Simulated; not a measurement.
# WSr2S6Co, PBE: a self-consistent calculation at fixed positions

Program: an electronic-structure code (development build), plane waves with its own PAW datasets. The cell is a known structure type with other elements put in, at an estimated volume. It was generated, and needn't be a real material.

## Input

Lengths are in Å, energies in eV and positions fractional. Keys for the starting density, mixing and convergence are left out.

```yaml
crystal:
  lattice:
    - [0.0, 4.665393, 4.665393]
    - [4.665393, 0.0, 4.665393]
    - [4.665393, 4.665393, 0.0]
  atoms:
    - { symbol: W, position: [0.0, 0.0, 0.0] }
    - { symbol: Sr, position: [0.25, 0.25, 0.25] }
    - { symbol: Sr, position: [0.75, 0.75, 0.75] }
    - { symbol: S, position: [0.75, 0.25, 0.25] }
    - { symbol: S, position: [0.25, 0.75, 0.25] }
    - { symbol: S, position: [0.25, 0.75, 0.75] }
    - { symbol: S, position: [0.75, 0.25, 0.75] }
    - { symbol: S, position: [0.25, 0.25, 0.75] }
    - { symbol: S, position: [0.75, 0.75, 0.25] }
    - { symbol: Co, position: [0.5, 0.5, 0.5] }
kpoints:
  mp_grid: { grid: [4, 4, 4], shift: [0.0, 0.0, 0.0] }
magnetization:
  spin_polarized: false
scf:
  occupations: { method: fermi_dirac, width: 0.0313 }
  lower_state_search: "off"
hamiltonian:
  pseudopotentials: { kind: paw }
  xc: pbe
basis:
  ecutwfc: 420
```

## Result

- Free energy: -28020.0920 eV per cell, -2802.0092 eV per atom (its zero depends on the PAW datasets)
- Energy extrapolated to zero smearing: -28020.0909 eV per cell
- Valence electrons: 87
- k-points at the start of the run: 8
- Spin: not polarised

Electrons near each atom are the smooth valence density's integral over a sphere (radii in Å: W 1.40, Sr 1.40, S 1.32, Co 1.39). The spheres may overlap, only waves up to 11 Å⁻¹ are summed, and the values aren't ionic charges.

| Atom | Electrons |
|---|---|
| W 1 | 12.69 |
| Sr 2 | 7.95 |
| Sr 3 | 7.95 |
| S 4 | 5.47 |
| S 5 | 5.47 |
| S 6 | 5.47 |
| S 7 | 5.47 |
| S 8 | 5.47 |
| S 9 | 5.47 |
| Co 10 | 16.84 |

Long-wave Fourier components of the smooth valence density, as its integral over the cell times exp(-iG·r), in electrons:

| h k l | d, Å | Re | Im |
|---|---|---|---|
| 0 0 1 | 5.387 | -4.15 | 0.00 |
| 0 1 0 | 5.387 | -4.15 | 0.00 |
| 1 0 0 | 5.387 | -4.15 | 0.00 |
| 1 1 1 | 5.387 | -4.15 | 0.00 |
| 0 1 1 | 4.665 | 20.1 | 0.00 |
| 1 0 1 | 4.665 | 20.1 | 0.00 |
| 1 1 0 | 4.665 | 20.1 | 0.00 |
| 0 1 -1 | 3.299 | 25.0 | 0.00 |
| 1 0 -1 | 3.299 | 25.0 | 0.00 |
| 1 1 2 | 3.299 | 25.0 | 0.00 |
| 1 -1 0 | 3.299 | 25.0 | 0.00 |
| 1 2 1 | 3.299 | 25.0 | 0.00 |
| 2 1 1 | 3.299 | 25.0 | 0.00 |
| 0 1 2 | 2.813 | -5.49 | 0.00 |

This state isn't known to be the ground state.
